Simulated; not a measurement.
# Tl2Sb2Ca, r2SCAN: a self-consistent calculation at fixed positions

Program: an electronic-structure code (development build), plane waves with its own PAW datasets. The cell is a known structure type with other elements put in, then strained and with its atoms displaced. It was generated, and needn't be a real material.

## Input

Lengths are in Å, energies in eV and positions fractional. Keys for the starting density, mixing and convergence are left out.

```yaml
crystal:
  lattice:
    - [2.403201, 4.163802, 0.000801]
    - [-2.403258, 4.163835, 0.000641]
    - [0.000261, 0.001361, 7.854852]
  atoms:
    - { symbol: Tl, position: [0.335716, 0.36753, 0.649658] }
    - { symbol: Tl, position: [0.660073, 0.705084, 0.372145] }
    - { symbol: Sb, position: [0.327477, 0.406206, 0.234529] }
    - { symbol: Sb, position: [0.693506, 0.655015, 0.791377] }
    - { symbol: Ca, position: [0.996128, 0.952779, 0.011265] }
kpoints:
  mp_grid: { grid: [4, 4, 3], shift: [0.0, 0.0, 0.5] }
magnetization:
  spin_polarized: false
scf:
  occupations: { method: fermi_dirac }
  lower_state_search: "off"
hamiltonian:
  pseudopotentials: { kind: paw }
  xc: r2scan
basis:
  ecutwfc: 500
```

## Result

- Free energy: -37738.3057 eV per cell, -7547.6611 eV per atom (its zero depends on the PAW datasets)
- Energy extrapolated to zero smearing: -37738.2680 eV per cell
- Valence electrons: 66
- k-points at the start of the run: 26
- Spin: not polarised

Electrons near each atom are the smooth valence density's integral over a sphere (radii in Å: Tl 1.40, Sb 1.40, Ca 1.40). The spheres may overlap, only waves up to 11 Å⁻¹ are summed, and the values aren't ionic charges.

| Atom | Electrons |
|---|---|
| Tl 1 | 11.32 |
| Tl 2 | 11.32 |
| Sb 3 | 13.19 |
| Sb 4 | 13.17 |
| Ca 5 | 8.41 |

Long-wave Fourier components of the smooth valence density, as its integral over the cell times exp(-iG·r), in electrons:

| h k l | d, Å | Re | Im |
|---|---|---|---|
| 0 0 1 | 7.855 | -1.29 | 0.01 |
| 1 1 0 | 4.164 | -9.73 | 6.15 |
| 0 1 0 | 4.163 | -17.6 | 7.10 |
| 1 0 0 | 4.163 | -11.7 | 0.66 |
| 0 0 2 | 3.927 | -16.2 | 2.73 |
| 1 1 1 | 3.679 | 17.3 | -2.66 |
| 1 0 1 | 3.679 | 3.03 | 1.74 |
| 0 1 1 | 3.678 | 5.62 | 1.30 |
| 1 1 -1 | 3.678 | 2.11 | 3.71 |
| 0 1 -1 | 3.678 | 11.8 | 1.97 |
| 1 0 -1 | 3.678 | 18.3 | 0.45 |
| 1 1 2 | 2.857 | 27.1 | -7.95 |
| 1 0 2 | 2.857 | -3.48 | 0.36 |
| 0 1 2 | 2.857 | 2.40 | 2.03 |

This state isn't known to be the ground state.
